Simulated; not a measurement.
# HoSb, a composed functional: a self-consistent calculation at fixed positions

Program: an electronic-structure code (development build), plane waves with its own PAW datasets. The cell is a known structure type with other elements put in, at an estimated volume. It was generated, and needn't be a real material.

## Input

Lengths are in Å, energies in eV and positions fractional. Keys for the starting density, mixing and convergence are left out.

```yaml
crystal:
  lattice:
    - [0.0, 2.988546, 2.988546]
    - [2.988546, 0.0, 2.988546]
    - [2.988546, 2.988546, 0.0]
  atoms:
    - { symbol: Ho, position: [0.0, 0.0, 0.0], spin: 4.0 }
    - { symbol: Sb, position: [0.5, 0.5, 0.5] }
kpoints:
  mp_grid: { grid: [5, 5, 5], shift: [0, 0, 0] }
magnetization:
  spin_polarized: true
scf:
  occupations: { method: gaussian, width: 0.0452 }
hamiltonian:
  pseudopotentials: { kind: paw }
  xc:
    exchange: pbe
    correlation: pbe
    exx: { coeff: 0.17, omega: 0.195 }
basis:
  ecutwfc: 420
```

## Result

- Free energy: -17809.2596 eV per cell, -8904.6298 eV per atom (its zero depends on the PAW datasets)
- Energy extrapolated to zero smearing: -17809.2596 eV per cell
- Valence electrons: 36
- k-points at the start of the run: 10
- Spin: collinear
- Total spin moment of the cell: about 4.0 μB

Electrons near each atom are the smooth valence density's integral over a sphere (radii in Å: Ho 1.40, Sb 1.40). The spheres may overlap, only waves up to 11 Å⁻¹ are summed, and the values aren't ionic charges. The spin moments are the program's own, from other spheres that don't overlap.

| Atom | Electrons | Spin moment, μB |
|---|---|---|
| Ho 1 | 18.80 | 4.02 |
| Sb 2 | 13.43 | -0.03 |

Long-wave Fourier components of the smooth valence density, as its integral over the cell times exp(-iG·r), in electrons:

| h k l | d, Å | Re | Im |
|---|---|---|---|
| 0 0 1 | 3.451 | 4.62 | 0.00 |
| 0 1 0 | 3.451 | 4.62 | 0.00 |
| 1 0 0 | 3.451 | 4.62 | 0.00 |
| 1 1 1 | 3.451 | 4.62 | 0.00 |
| 0 1 1 | 2.989 | 22.2 | 0.00 |
| 1 0 1 | 2.989 | 22.2 | 0.00 |
| 1 1 0 | 2.989 | 22.2 | 0.00 |
| 0 1 -1 | 2.113 | 16.1 | 0.00 |
| 1 0 -1 | 2.113 | 16.1 | 0.00 |
| 1 1 2 | 2.113 | 16.1 | 0.00 |
| 1 2 1 | 2.113 | 16.1 | 0.00 |
| 1 -1 0 | 2.113 | 16.1 | 0.00 |
| 2 1 1 | 2.113 | 16.1 | 0.00 |
| 0 1 2 | 1.802 | 3.05 | 0.00 |

This state isn't known to be the ground state. An open f shell has many self-consistent states, and a run often ends in a higher one.
